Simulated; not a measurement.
# F6NaMnRb2, r2SCAN: a self-consistent calculation at fixed positions

Program: an electronic-structure code (development build), plane waves with its own PAW datasets. The cell is a known structure type with other elements put in, then strained and with its atoms displaced. It was generated, and needn't be a real material.

## Input

Lengths are in Å, energies in eV and positions fractional. Keys for the starting density, mixing and convergence are left out.

```yaml
crystal:
  lattice:
    - [0.021143, 4.484253, 4.355496]
    - [4.377185, -0.019277, 4.395916]
    - [4.413134, 4.560622, -0.055226]
  atoms:
    - { symbol: F, position: [0.775643, 0.230422, 0.214502] }
    - { symbol: F, position: [0.214723, 0.772709, 0.223517] }
    - { symbol: F, position: [0.222626, 0.764586, 0.797303] }
    - { symbol: F, position: [0.791646, 0.206914, 0.796519] }
    - { symbol: F, position: [0.216398, 0.229421, 0.772018] }
    - { symbol: F, position: [0.779337, 0.790821, 0.220129] }
    - { symbol: Na, position: [0.495561, 0.502423, 0.505167] }
    - { symbol: Mn, position: [0.992989, 0.004732, 0.007291] }
    - { symbol: Rb, position: [0.260455, 0.243787, 0.245102] }
    - { symbol: Rb, position: [0.754282, 0.752412, 0.746899] }
kpoints:
  mp_grid: { grid: [4, 4, 4], shift: [0.5, 0.0, 0.5] }
magnetization:
  spin_polarized: false
scf:
  occupations: { method: fermi_dirac }
  lower_state_search: "off"
hamiltonian:
  pseudopotentials: { kind: paw }
  xc: r2scan
basis:
  ecutwfc: 500
```

## Result

- Free energy: -16817.0265 eV per cell, -1681.7027 eV per atom (its zero depends on the PAW datasets)
- Energy extrapolated to zero smearing: -16816.8368 eV per cell
- Valence electrons: 84
- k-points at the start of the run: 32
- Spin: not polarised

Electrons near each atom are the smooth valence density's integral over a sphere (radii in Å: F 0.96, Na 1.40, Mn 1.40, Rb 1.40). The spheres may overlap, only waves up to 11 Å⁻¹ are summed, and the values aren't ionic charges.

| Atom | Electrons |
|---|---|
| F 1 | 6.73 |
| F 2 | 6.71 |
| F 3 | 6.71 |
| F 4 | 6.73 |
| F 5 | 6.71 |
| F 6 | 6.73 |
| Na 7 | 8.18 |
| Mn 8 | 15.25 |
| Rb 9 | 7.44 |
| Rb 10 | 7.44 |

Long-wave Fourier components of the smooth valence density, as the integral over the cell of the density times exp(-iG·r), in electrons:

| h k l | d, Å | Re | Im |
|---|---|---|---|
| 0 0 1 | 5.189 | 13.6 | -0.58 |
| 0 1 0 | 5.133 | 11.9 | -0.19 |
| 1 1 1 | 5.105 | 13.8 | -0.46 |
| 1 0 0 | 5.073 | 12.5 | 0.26 |
| 1 0 1 | 4.531 | 21.8 | 1.24 |
| 1 1 0 | 4.403 | 21.3 | 2.12 |
| 0 1 1 | 4.384 | 21.1 | -1.94 |
| 0 1 -1 | 3.192 | 16.6 | 0.40 |
| 1 1 2 | 3.171 | 17.3 | 0.34 |
| 1 -1 0 | 3.131 | 16.1 | 2.40 |
| 2 1 1 | 3.124 | 17.0 | 0.10 |
| 1 0 -1 | 3.111 | 16.2 | 0.89 |
| 1 2 1 | 3.102 | 16.0 | 0.58 |
| 1 0 2 | 2.744 | 1.54 | 0.61 |

This state isn't known to be the ground state. Spin polarisation was switched off, and a magnetic state may lie much lower.
